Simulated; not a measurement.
# Yb8Si16, PBEsol: a self-consistent calculation at fixed positions

Program: an electronic-structure code (development build), plane waves with its own PAW datasets. The cell is strained, with displaced atoms. It was generated, and needn't be a real material.

## Input

Lengths are in Å, energies in eV and positions fractional. Keys for the starting density, mixing and convergence are left out.

```yaml
crystal:
  lattice:
    - [5.800014, 3.342775, 0.01941]
    - [-3.810113, 6.58758, 0.033966]
    - [-1.902417, 3.337976, 8.478301]
  atoms:
    - { symbol: Yb, position: [0.000938, 0.033124, 0.976087] }
    - { symbol: Yb, position: [0.008806, 0.527812, 0.013245] }
    - { symbol: Yb, position: [0.468675, 0.986421, 0.527125] }
    - { symbol: Yb, position: [0.500961, 0.734618, 0.00715] }
    - { symbol: Yb, position: [0.48951, 0.510065, 0.461818] }
    - { symbol: Yb, position: [0.549479, 0.238048, 0.008921] }
    - { symbol: Yb, position: [0.018296, 0.744517, 0.508027] }
    - { symbol: Yb, position: [0.003314, 0.251521, 0.479072] }
    - { symbol: Si, position: [0.660426, 0.884435, 0.232137] }
    - { symbol: Si, position: [0.641493, 0.359197, 0.250112] }
    - { symbol: Si, position: [0.121653, 0.126781, 0.26559] }
    - { symbol: Si, position: [0.169103, 0.859203, 0.770266] }
    - { symbol: Si, position: [0.147369, 0.61376, 0.273306] }
    - { symbol: Si, position: [0.190906, 0.34648, 0.770772] }
    - { symbol: Si, position: [0.660327, 0.114505, 0.726359] }
    - { symbol: Si, position: [0.660153, 0.632819, 0.742636] }
    - { symbol: Si, position: [0.351823, 0.388254, 0.243057] }
    - { symbol: Si, position: [0.378591, 0.839366, 0.249302] }
    - { symbol: Si, position: [0.833811, 0.574288, 0.286684] }
    - { symbol: Si, position: [0.828243, 0.397728, 0.774063] }
    - { symbol: Si, position: [0.784518, 0.144724, 0.237702] }
    - { symbol: Si, position: [0.850525, 0.835228, 0.743778] }
    - { symbol: Si, position: [0.343578, 0.599645, 0.733739] }
    - { symbol: Si, position: [0.376072, 0.094827, 0.759429] }
kpoints:
  mp_grid: { grid: [3, 3, 2], shift: [0.5, 0.0, 0.5] }
magnetization:
  spin_polarized: false
scf:
  occupations: { method: methfessel_paxton, width: 0.1981 }
  lower_state_search: "off"
hamiltonian:
  pseudopotentials: { kind: paw }
  xc: pbesol
basis:
  ecutwfc: 420
```

## Result

- Free energy: -119357.3581 eV per cell, -4973.2233 eV per atom (its zero depends on the PAW datasets)
- Energy extrapolated to zero smearing: -119357.3749 eV per cell
- Valence electrons: 256
- k-points at the start of the run: 9
- Spin: not polarised

Electrons near each atom are the smooth valence density's integral over a sphere (radii in Å: Yb 1.40, Si 1.40). The spheres may overlap, only waves up to 11 Å⁻¹ are summed, and the values aren't ionic charges.

| Atom | Electrons |
|---|---|
| Yb 1 | 22.14 |
| Yb 2 | 22.19 |
| Yb 3 | 22.23 |
| Yb 4 | 22.20 |
| Yb 5 | 22.32 |
| Yb 6 | 22.31 |
| Yb 7 | 22.17 |
| Yb 8 | 22.24 |
| Si 9 | 4.08 |
| Si 10 | 4.46 |
| Si 11 | 3.50 |
| Si 12 | 3.84 |
| Si 13 | 3.95 |
| Si 14 | 3.77 |
| Si 15 | 3.84 |
| Si 16 | 4.29 |
| Si 17 | 4.02 |
| Si 18 | 3.99 |
| Si 19 | 3.91 |
| Si 20 | 3.72 |
| Si 21 | 4.23 |
| Si 22 | 4.01 |
| Si 23 | 3.92 |
| Si 24 | 4.12 |

Long-wave Fourier components of the smooth valence density, as its integral over the cell times exp(-iG·r), in electrons:

| h k l | d, Å | Re | Im |
|---|---|---|---|
| 0 0 1 | 8.461 | 0.46 | -4.19 |
| 0 1 1 | 6.963 | -4.60 | 9.95 |
| 0 1 0 | 6.918 | -3.49 | 2.52 |
| 1 0 0 | 6.694 | -1.44 | -1.57 |
| 1 0 1 | 5.265 | 1.36 | 16.4 |
| 1 0 -1 | 5.235 | -2.32 | 9.68 |
| 1 1 1 | 4.828 | 3.47 | -0.70 |
| 1 -1 -1 | 4.824 | -9.20 | 4.31 |
| 1 -1 0 | 4.820 | -10.4 | 3.64 |
| 1 1 0 | 4.801 | 8.30 | -4.96 |
| 0 1 2 | 4.551 | 8.85 | -6.04 |
| 0 1 -1 | 4.513 | 5.07 | -17.8 |
| 0 0 2 | 4.231 | 116 | 5.77 |
| 0 2 1 | 3.805 | -2.02 | -15.1 |

This state isn't known to be the ground state.
